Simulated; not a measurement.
# O6B4K4, r2SCAN: a self-consistent calculation at fixed positions

Program: an electronic-structure code (development build), plane waves with its own PAW datasets. The cell is a slab in vacuum. It was generated, and needn't be a real material.

## Input

Lengths are in Å, energies in eV and positions fractional. Keys for the starting density, mixing and convergence are left out.

```yaml
crystal:
  lattice:
    - [5.314905, 0.0, 0.0]
    - [-0.245363, 7.655649, 0.0]
    - [0.0, 0.0, 21.17787016]
  atoms:
    - { symbol: O, position: [0.131523, 0.37865, 0.40136236] }
    - { symbol: O, position: [0.601815, 0.895985, 0.53646358] }
    - { symbol: O, position: [0.855086, 0.640829, 0.46892556] }
    - { symbol: O, position: [0.369929, 0.133469, 0.59189797] }
    - { symbol: O, position: [0.627846, 0.881374, 0.41069184] }
    - { symbol: O, position: [0.11857, 0.395192, 0.53105089] }
    - { symbol: B, position: [0.86485, 0.861243, 0.4716786] }
    - { symbol: B, position: [0.34601, 0.374205, 0.59102739] }
    - { symbol: B, position: [0.902949, 0.39616, 0.47256704] }
    - { symbol: B, position: [0.389322, 0.882604, 0.59321439] }
    - { symbol: K, position: [0.385057, 0.614975, 0.46640722] }
    - { symbol: K, position: [0.861042, 0.152036, 0.5854807] }
    - { symbol: K, position: [0.376665, 0.138468, 0.46239622] }
    - { symbol: K, position: [0.876473, 0.6221, 0.59863764] }
kpoints:
  mp_grid: { grid: [4, 3, 1], shift: [0.0, 0.5, 0.0] }
magnetization:
  spin_polarized: false
scf:
  occupations: { method: gaussian, width: 0.1322 }
  lower_state_search: "off"
hamiltonian:
  pseudopotentials: { kind: paw }
  xc: r2scan
efield:
  axis: 3
  dipole_correction: true
basis:
  ecutwfc: 500
```

## Result

- Free energy: -10194.0346 eV per cell, -728.1453 eV per atom (its zero depends on the PAW datasets)
- Energy extrapolated to zero smearing: -10193.9797 eV per cell
- Valence electrons: 84
- k-points at the start of the run: 7
- Spin: not polarised

Electrons near each atom are the smooth valence density's integral over a sphere (radii in Å: O 0.95, B 1.15, K 1.40). The spheres may overlap, only waves up to 11 Å⁻¹ are summed, and the values aren't ionic charges.

| Atom | Electrons |
|---|---|
| O 1 | 5.34 |
| O 2 | 5.60 |
| O 3 | 5.56 |
| O 4 | 5.54 |
| O 5 | 5.38 |
| O 6 | 5.66 |
| B 7 | 2.33 |
| B 8 | 2.26 |
| B 9 | 2.32 |
| B 10 | 2.35 |
| K 11 | 7.92 |
| K 12 | 7.91 |
| K 13 | 7.87 |
| K 14 | 7.85 |

Long-wave Fourier components of the smooth valence density, as its integral over the cell times exp(-iG·r), in electrons:

| h k l | d, Å | Re | Im |
|---|---|---|---|
| 0 0 1 | 21.178 | -75.2 | 5.72 |
| 0 0 2 | 10.589 | 52.3 | -8.32 |
| 0 1 0 | 7.656 | -1.94 | -1.40 |
| 0 1 1 | 7.200 | 4.82 | 3.12 |
| 0 1 -1 | 7.200 | -0.77 | -1.72 |
| 0 0 3 | 7.059 | -23.8 | 6.37 |
| 0 1 2 | 6.204 | -7.54 | -3.18 |
| 0 1 -2 | 6.204 | 2.85 | 5.44 |
| 1 0 0 | 5.312 | -1.67 | -0.08 |
| 0 0 4 | 5.295 | -0.85 | -0.76 |
| 0 1 3 | 5.190 | 9.82 | 1.89 |
| 0 1 -3 | 5.190 | -3.76 | -8.74 |
| 1 0 1 | 5.153 | -0.52 | 2.33 |
| 1 0 -1 | 5.153 | 4.50 | -1.83 |

This state isn't known to be the ground state.
